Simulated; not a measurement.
# HgSnCu2S4, PBE +U: a self-consistent calculation at fixed positions

Program: an electronic-structure code (development build), plane waves with its own PAW datasets. The cell is disordered. It was generated, and needn't be a real material.

## Input

Lengths are in Å, energies in eV and positions fractional. Keys for the starting density, mixing and convergence are left out.

```yaml
crystal:
  lattice:
    - [5.103012, 0.090248, -1.262425]
    - [0.075604, 6.918314, -0.898133]
    - [0.099586, 0.737696, 5.214994]
  atoms:
    - { symbol: Hg, position: [0.271185, 0.717403, 0.409356] }
    - { symbol: Sn, position: [0.888966, 0.299456, 0.556238] }
    - { symbol: Cu, position: [0.205071, 0.989335, 0.948271], spin: 1.0 }
    - { symbol: Cu, position: [0.733522, 0.528128, 0.049176], spin: 1.0 }
    - { symbol: S, position: [0.425587, 0.278615, 0.709828] }
    - { symbol: S, position: [0.191099, 0.582041, 0.88845] }
    - { symbol: S, position: [0.676453, 0.890024, 0.77167] }
    - { symbol: S, position: [0.731799, 0.895423, 0.2842] }
kpoints:
  mp_grid: { grid: [4, 3, 4], shift: [0.0, 0.0, 0.0] }
magnetization:
  spin_polarized: true
scf:
  occupations: { method: tetrahedron }
  lower_state_search: "off"
hamiltonian:
  pseudopotentials: { kind: paw }
  xc: pbe
  hubbard:
    projectors: all-electron-ortho-atomic
    sites: [{ species: Cu, l: d, u: 7.61, j: 0.93 }]
basis:
  ecutwfc: 420
```

## Result

- Free energy: -36692.0120 eV per cell, -4586.5015 eV per atom (its zero depends on the PAW datasets)
- Valence electrons: 96
- k-points at the start of the run: 26
- Spin: collinear, with every site's spin moment under 0.01 μB

Electrons near each atom are the smooth valence density's integral over a sphere (radii in Å: Hg 1.40, Sn 1.40, Cu 1.40, S 1.32). The spheres may overlap, only waves up to 11 Å⁻¹ are summed, and the values aren't ionic charges.

| Atom | Electrons |
|---|---|
| Hg 1 | 18.41 |
| Sn 2 | 11.97 |
| Cu 3 | 18.03 |
| Cu 4 | 18.08 |
| S 5 | 5.09 |
| S 6 | 5.05 |
| S 7 | 5.00 |
| S 8 | 5.02 |

Long-wave Fourier components of the smooth valence density, as its integral over the cell times exp(-iG·r), in electrons:

| h k l | d, Å | Re | Im |
|---|---|---|---|
| 0 1 0 | 6.963 | -4.53 | 14.3 |
| 0 0 1 | 5.141 | 10.0 | 2.36 |
| 1 0 0 | 5.122 | 4.37 | -6.54 |
| 1 1 0 | 4.255 | 16.8 | -27.9 |
| 0 1 1 | 4.186 | 17.3 | 10.2 |
| 1 0 -1 | 4.103 | -4.92 | 2.65 |
| 0 1 -1 | 4.087 | -11.1 | -5.56 |
| 1 -1 0 | 4.008 | -12.5 | -14.9 |
| 1 1 -1 | 3.583 | -9.74 | -14.5 |
| 1 -1 -1 | 3.489 | 20.9 | -38.5 |
| 0 2 0 | 3.481 | 9.72 | 1.03 |
| 1 0 1 | 3.288 | 2.61 | 6.76 |
| 1 1 1 | 3.039 | -9.42 | -24.4 |
| 1 2 0 | 2.967 | -5.64 | 10.1 |

This state isn't known to be the ground state.
